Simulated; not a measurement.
# Sb4O8As, r2SCAN: a self-consistent calculation at fixed positions

Program: an electronic-structure code (development build), plane waves with its own PAW datasets. The cell is a crystal's, with a point defect. It was generated, and needn't be a real material.

## Input

Lengths are in Å, energies in eV and positions fractional. Keys for the starting density, mixing and convergence are left out.

```yaml
crystal:
  lattice:
    - [-0.093043, 4.964372, 0.11545]
    - [6.433775, -2.59821, 0.063332]
    - [1.332592, -0.150465, -5.320251]
  atoms:
    - { symbol: Sb, position: [0.469825, 0.503965, 0.989126] }
    - { symbol: Sb, position: [0.020284, 0.525273, 0.48809] }
    - { symbol: Sb, position: [0.28479, 7.7e-05, 0.7682] }
    - { symbol: Sb, position: [0.716045, 0.008678, 0.257472] }
    - { symbol: O, position: [0.270093, 0.399616, 0.311397] }
    - { symbol: O, position: [0.865558, 0.607223, 0.191534] }
    - { symbol: O, position: [0.769488, 0.607593, 0.668756] }
    - { symbol: O, position: [0.151427, 0.389963, 0.816159] }
    - { symbol: O, position: [0.511981, 0.183423, 0.996669] }
    - { symbol: O, position: [0.309596, 0.812352, 0.474288] }
    - { symbol: O, position: [0.489186, 0.819333, 0.977866] }
    - { symbol: O, position: [0.68835, 0.178859, 0.538563] }
    - { symbol: As, position: [0.516476, 0.581859, 0.510793] }
kpoints:
  mp_grid: { grid: [4, 3, 4], shift: [0.0, 0.0, 0.0] }
magnetization:
  spin_polarized: false
scf:
  occupations: { method: cold, width: 0.0763 }
  lower_state_search: "off"
hamiltonian:
  pseudopotentials: { kind: paw }
  xc: r2scan
total_charge: 1
basis:
  ecutwfc: 500
```

## Result

- Free energy: -35404.1758 eV per cell, -2723.3981 eV per atom (its zero depends on the PAW datasets)
- Energy extrapolated to zero smearing: -35404.1758 eV per cell
- Valence electrons: 122
- k-points at the start of the run: 26
- Spin: not polarised

Electrons near each atom are the smooth valence density's integral over a sphere (radii in Å: Sb 1.40, O 0.95, As 1.40). The spheres may overlap, only waves up to 11 Å⁻¹ are summed, and the values aren't ionic charges.

| Atom | Electrons |
|---|---|
| Sb 1 | 13.85 |
| Sb 2 | 14.11 |
| Sb 3 | 13.13 |
| Sb 4 | 12.95 |
| O 5 | 5.83 |
| O 6 | 5.79 |
| O 7 | 6.28 |
| O 8 | 5.86 |
| O 9 | 5.74 |
| O 10 | 5.81 |
| O 11 | 5.73 |
| O 12 | 5.64 |
| As 13 | 16.56 |

Long-wave Fourier components of the smooth valence density, as its integral over the cell times exp(-iG·r), in electrons:

| h k l | d, Å | Re | Im |
|---|---|---|---|
| 0 1 0 | 6.224 | -19.6 | 8.35 |
| 0 0 1 | 5.340 | -12.2 | 1.52 |
| 1 -1 0 | 4.646 | -3.71 | 6.47 |
| 0 1 1 | 4.591 | 12.7 | -7.89 |
| 1 0 0 | 4.567 | -24.7 | -2.64 |
| 1 -1 -1 | 3.751 | -4.19 | -4.55 |
| 0 1 -1 | 3.668 | 9.68 | -8.10 |
| 1 0 1 | 3.538 | 3.26 | -6.20 |
| 1 0 -1 | 3.407 | -27.5 | -1.42 |
| 1 -1 1 | 3.302 | 26.0 | -1.60 |
| 1 -2 0 | 3.221 | -24.1 | -7.79 |
| 1 1 0 | 3.144 | -5.84 | -0.32 |
| 0 2 0 | 3.112 | 32.7 | -13.3 |
| 1 -2 -1 | 3.048 | -23.9 | 3.05 |

This state isn't known to be the ground state.
